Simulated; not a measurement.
# Gd2As2, a composed functional: a self-consistent calculation at fixed positions

Program: an electronic-structure code (development build), plane waves with its own PAW datasets. The cell is strained, with displaced atoms. It was generated, and needn't be a real material.

## Input

Lengths are in Å, energies in eV and positions fractional. Keys for the starting density, mixing and convergence are left out.

```yaml
crystal:
  lattice:
    - [-2.908815, -0.002976, 2.936013]
    - [2.889778, 0.004125, 2.916976]
    - [0.0071, 5.881594, 0.001149]
  atoms:
    - { symbol: Gd, position: [0.030733, 0.992201, 0.987682] }
    - { symbol: Gd, position: [0.479532, 0.527108, 0.486815] }
    - { symbol: As, position: [0.02335, 0.024469, 0.498788] }
    - { symbol: As, position: [0.524309, 0.465596, 0.998631] }
kpoints:
  mp_grid: { grid: [4, 5, 3], shift: [0.5, 0.5, 0.0] }
magnetization:
  spin_polarized: false
scf:
  occupations: { method: fermi_dirac, width: 0.0307 }
  lower_state_search: "off"
hamiltonian:
  pseudopotentials: { kind: paw }
  xc:
    exchange: { pbe: { weight: 1.0, kappa: 0.762, mu: 0.1641 } }
    correlation: pbesol
basis:
  ecutwfc: 420
```

## Result

- Free energy: -28213.7658 eV per cell, -7053.4414 eV per atom (its zero depends on the PAW datasets)
- Energy extrapolated to zero smearing: -28213.5913 eV per cell
- Valence electrons: 66
- k-points at the start of the run: 30
- Spin: not polarised

Electrons near each atom are the smooth valence density's integral over a sphere (radii in Å: Gd 1.40, As 1.40). The spheres may overlap, only waves up to 11 Å⁻¹ are summed, and the values aren't ionic charges.

| Atom | Electrons |
|---|---|
| Gd 1 | 15.86 |
| Gd 2 | 15.87 |
| As 3 | 14.20 |
| As 4 | 14.19 |

Long-wave Fourier components of the smooth valence density, as the integral over the cell of the density times exp(-iG·r), in electrons:

| h k l | d, Å | Re | Im |
|---|---|---|---|
| 0 0 1 | 5.882 | 0.01 | -0.07 |
| 1 0 0 | 4.133 | -0.12 | -4.15 |
| 0 1 0 | 4.106 | 0.31 | -1.59 |
| 1 0 -1 | 3.384 | 1.13 | 0.88 |
| 1 0 1 | 3.379 | 1.16 | 4.20 |
| 0 1 1 | 3.370 | 1.53 | -0.40 |
| 0 1 -1 | 3.364 | 1.27 | -3.73 |
| 0 0 2 | 2.941 | 40.3 | 3.60 |
| 1 1 0 | 2.926 | 39.8 | -4.21 |
| 1 -1 0 | 2.899 | 38.7 | -2.95 |
| 1 1 1 | 2.620 | 0.35 | 2.30 |
| 1 1 -1 | 2.620 | 0.26 | 2.39 |
| 1 -1 -1 | 2.603 | -0.89 | -8.18 |
| 1 -1 1 | 2.598 | -0.04 | -8.23 |

This state isn't known to be the ground state. Spin polarisation was switched off, and a magnetic state may lie much lower.
